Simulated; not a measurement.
# Dy2Ge6Cr2, PBE: a self-consistent calculation at fixed positions

Program: an electronic-structure code (development build), plane waves with its own PAW datasets. The cell is disordered. It was generated, and needn't be a real material.

## Input

Lengths are in Å, energies in eV and positions fractional. Keys for the starting density, mixing and convergence are left out.

```yaml
crystal:
  lattice:
    - [5.618631, 0.027346, 0.126861]
    - [0.161038, 5.850636, -0.366739]
    - [0.688451, 0.105961, 5.740508]
  atoms:
    - { symbol: Dy, position: [0.2712, 0.196166, 0.43158] }
    - { symbol: Dy, position: [0.741309, 0.432225, 0.613822] }
    - { symbol: Ge, position: [0.600751, 0.430642, 0.108438] }
    - { symbol: Ge, position: [0.947536, 0.655963, 0.205103] }
    - { symbol: Ge, position: [0.230387, 0.106419, 0.951605] }
    - { symbol: Ge, position: [0.75931, 0.028483, 0.314646] }
    - { symbol: Ge, position: [0.507454, 0.870344, 0.679043] }
    - { symbol: Ge, position: [0.326172, 0.693962, 0.359901] }
    - { symbol: Cr, position: [0.949055, 0.889124, 0.724281] }
    - { symbol: Cr, position: [0.238794, 0.523384, 0.846535] }
kpoints:
  mp_grid: { grid: [3, 3, 3], shift: [0.5, 0.0, 0.0] }
magnetization:
  spin_polarized: false
scf:
  occupations: { method: fermi_dirac }
  lower_state_search: "off"
hamiltonian:
  pseudopotentials: { kind: paw }
  xc: pbe
basis:
  ecutwfc: 420
```

## Result

- Free energy: -53726.2876 eV per cell, -5372.6288 eV per atom (its zero depends on the PAW datasets)
- Energy extrapolated to zero smearing: -53725.5097 eV per cell
- Valence electrons: 152
- k-points at the start of the run: 14
- Spin: not polarised

Electrons near each atom are the smooth valence density's integral over a sphere (radii in Å: Dy 1.40, Ge 1.40, Cr 1.40). The spheres may overlap, only waves up to 11 Å⁻¹ are summed, and the values aren't ionic charges.

| Atom | Electrons |
|---|---|
| Dy 1 | 18.10 |
| Dy 2 | 18.07 |
| Ge 3 | 13.08 |
| Ge 4 | 13.16 |
| Ge 5 | 13.05 |
| Ge 6 | 13.03 |
| Ge 7 | 13.29 |
| Ge 8 | 13.14 |
| Cr 9 | 13.17 |
| Cr 10 | 13.26 |

Long-wave Fourier components of the smooth valence density, as its integral over the cell times exp(-iG·r), in electrons:

| h k l | d, Å | Re | Im |
|---|---|---|---|
| 0 1 0 | 5.856 | -4.71 | 2.19 |
| 0 0 1 | 5.718 | -16.8 | 0.73 |
| 1 0 0 | 5.560 | -4.74 | -7.32 |
| 1 0 1 | 4.306 | 9.01 | -6.97 |
| 0 1 -1 | 4.187 | -4.98 | -2.49 |
| 1 1 0 | 4.109 | 0.68 | 0.55 |
| 0 1 1 | 4.001 | -11.4 | 3.32 |
| 1 -1 0 | 3.959 | 10.1 | -14.8 |
| 1 0 -1 | 3.729 | 3.49 | -7.55 |
| 1 -1 1 | 3.478 | 4.23 | -6.16 |
| 1 1 1 | 3.460 | 15.4 | 6.61 |
| 1 1 -1 | 3.226 | -8.79 | 8.82 |
| 1 -1 -1 | 3.070 | 11.0 | -8.59 |
| 0 2 0 | 2.928 | 14.8 | -2.89 |

This state isn't known to be the ground state.
